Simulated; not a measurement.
# Rh5Mn, LDA: a self-consistent calculation at fixed positions

Program: an electronic-structure code (development build), plane waves with its own PAW datasets. The cell is a known structure type with other elements put in, then strained and with its atoms displaced. It was generated, and needn't be a real material.

## Input

Lengths are in Å, energies in eV and positions fractional. Keys for the starting density, mixing and convergence are left out.

```yaml
crystal:
  lattice:
    - [4.889223, 0.00023, 0.00385]
    - [-2.444412, 4.248322, 0.038607]
    - [0.003124, 0.037972, 4.019697]
  atoms:
    - { symbol: Rh, position: [0.343328, 0.670134, 0.014273] }
    - { symbol: Rh, position: [0.670402, 0.339374, 0.992215] }
    - { symbol: Rh, position: [0.509151, 0.00043, 0.513285] }
    - { symbol: Rh, position: [0.505313, 0.492022, 0.497539] }
    - { symbol: Rh, position: [0.975485, 0.497074, 0.487593] }
    - { symbol: Mn, position: [0.005903, 0.99959, 0.992609] }
kpoints:
  mp_grid: { grid: [4, 4, 5], shift: [0.0, 0.5, 0.5] }
magnetization:
  spin_polarized: false
scf:
  occupations: { method: fermi_dirac }
  lower_state_search: "off"
hamiltonian:
  pseudopotentials: { kind: paw }
  xc: lda
basis:
  ecutwfc: 420
```

## Result

- Free energy: -35228.8501 eV per cell, -5871.4750 eV per atom (its zero depends on the PAW datasets)
- Energy extrapolated to zero smearing: -35228.6529 eV per cell
- Valence electrons: 100
- k-points at the start of the run: 40
- Spin: not polarised

Electrons near each atom are the smooth valence density's integral over a sphere (radii in Å: Rh 1.40, Mn 1.40). The spheres may overlap, only waves up to 11 Å⁻¹ are summed, and the values aren't ionic charges.

| Atom | Electrons |
|---|---|
| Rh 1 | 16.74 |
| Rh 2 | 16.92 |
| Rh 3 | 16.95 |
| Rh 4 | 17.04 |
| Rh 5 | 17.02 |
| Mn 6 | 14.08 |

Long-wave Fourier components of the smooth valence density, as its integral over the cell times exp(-iG·r), in electrons:

| h k l | d, Å | Re | Im |
|---|---|---|---|
| 0 1 0 | 4.248 | -14.5 | -0.51 |
| 1 0 0 | 4.238 | -14.9 | 3.38 |
| 1 -1 0 | 4.237 | -13.6 | -2.50 |
| 0 0 1 | 4.019 | -0.94 | -0.10 |
| 0 1 1 | 2.947 | 11.3 | 3.60 |
| 1 0 1 | 2.932 | 8.79 | -3.23 |
| 1 -1 -1 | 2.928 | 9.40 | 0.99 |
| 1 -1 1 | 2.904 | 11.6 | 1.85 |
| 1 0 -1 | 2.901 | 11.0 | -1.68 |
| 0 1 -1 | 2.892 | 8.70 | -1.42 |
| 1 1 0 | 2.451 | 17.7 | -2.45 |
| 1 -2 0 | 2.450 | 17.6 | 2.56 |
| 2 -1 0 | 2.445 | 17.8 | -4.13 |
| 0 2 0 | 2.124 | 22.6 | 1.42 |

This state isn't known to be the ground state.
